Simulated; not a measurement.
# As4Pb2ClS8, PBE: a self-consistent calculation at fixed positions

Program: an electronic-structure code (development build), plane waves with its own PAW datasets. The cell is a crystal's, with a point defect. It was generated, and needn't be a real material.

## Input

Lengths are in Å, energies in eV and positions fractional. Keys for the starting density, mixing and convergence are left out.

```yaml
crystal:
  lattice:
    - [-0.015771, 3.863733, -0.00805]
    - [6.315219, -1.957731, -0.01574]
    - [2.535067, 0.019745, -14.406056]
  atoms:
    - { symbol: As, position: [0.741692, 0.495114, 0.875672] }
    - { symbol: As, position: [0.264573, 0.4975, 0.127045] }
    - { symbol: As, position: [0.341042, 0.697647, 0.55986] }
    - { symbol: As, position: [0.644336, 0.295679, 0.436197] }
    - { symbol: Pb, position: [0.059189, 0.098204, 0.677477] }
    - { symbol: Pb, position: [0.959664, 0.906325, 0.319602] }
    - { symbol: Cl, position: [0.007625, 0.998469, 0.000532] }
    - { symbol: S, position: [0.616291, 0.278453, 0.028002] }
    - { symbol: S, position: [0.362386, 0.741707, 0.958386] }
    - { symbol: S, position: [0.107894, 0.242649, 0.843538] }
    - { symbol: S, position: [0.860034, 0.770544, 0.160032] }
    - { symbol: S, position: [0.990492, 0.012379, 0.499041] }
    - { symbol: S, position: [0.711171, 0.423909, 0.611673] }
    - { symbol: S, position: [0.302481, 0.589222, 0.385268] }
    - { symbol: S, position: [0.587539, 0.172286, 0.269331] }
kpoints:
  mp_grid: { grid: [5, 3, 2], shift: [0.0, 0.0, 0.0] }
magnetization:
  spin_polarized: false
scf:
  occupations: { method: fermi_dirac }
  lower_state_search: "off"
hamiltonian:
  pseudopotentials: { kind: paw }
  xc: pbe
basis:
  ecutwfc: 420
```

## Result

- Free energy: -51530.0648 eV per cell, -3435.3377 eV per atom (its zero depends on the PAW datasets)
- Energy extrapolated to zero smearing: -51529.9229 eV per cell
- Valence electrons: 143
- k-points at the start of the run: 16
- Spin: not polarised

Electrons near each atom are the smooth valence density's integral over a sphere (radii in Å: As 1.40, Pb 1.40, Cl 1.28, S 1.32). The spheres may overlap, only waves up to 11 Å⁻¹ are summed, and the values aren't ionic charges.

| Atom | Electrons |
|---|---|
| As 1 | 13.68 |
| As 2 | 13.50 |
| As 3 | 13.62 |
| As 4 | 13.62 |
| Pb 5 | 11.91 |
| Pb 6 | 12.09 |
| Cl 7 | 6.10 |
| S 8 | 5.11 |
| S 9 | 5.04 |
| S 10 | 5.18 |
| S 11 | 5.16 |
| S 12 | 5.25 |
| S 13 | 5.21 |
| S 14 | 5.18 |
| S 15 | 5.26 |

Long-wave Fourier components of the smooth valence density, as its integral over the cell times exp(-iG·r), in electrons:

| h k l | d, Å | Re | Im |
|---|---|---|---|
| 0 0 1 | 14.398 | -9.01 | -6.11 |
| 0 0 2 | 7.199 | 17.0 | 2.45 |
| 0 1 0 | 6.208 | -11.1 | -5.33 |
| 0 1 1 | 6.106 | -5.61 | -2.47 |
| 0 1 -1 | 5.367 | -19.4 | 3.10 |
| 0 1 2 | 5.175 | -2.55 | 4.12 |
| 0 0 3 | 4.799 | -1.63 | 5.97 |
| 0 1 -2 | 4.338 | -18.5 | 2.54 |
| 0 1 3 | 4.170 | 11.8 | -0.49 |
| 1 -1 0 | 3.698 | 9.19 | -2.49 |
| 1 0 0 | 3.680 | 5.41 | 0.55 |
| 1 -1 -1 | 3.625 | 4.89 | -1.71 |
| 1 0 1 | 3.615 | 2.89 | 4.19 |
| 0 0 4 | 3.599 | -21.4 | -0.29 |

This state isn't known to be the ground state.
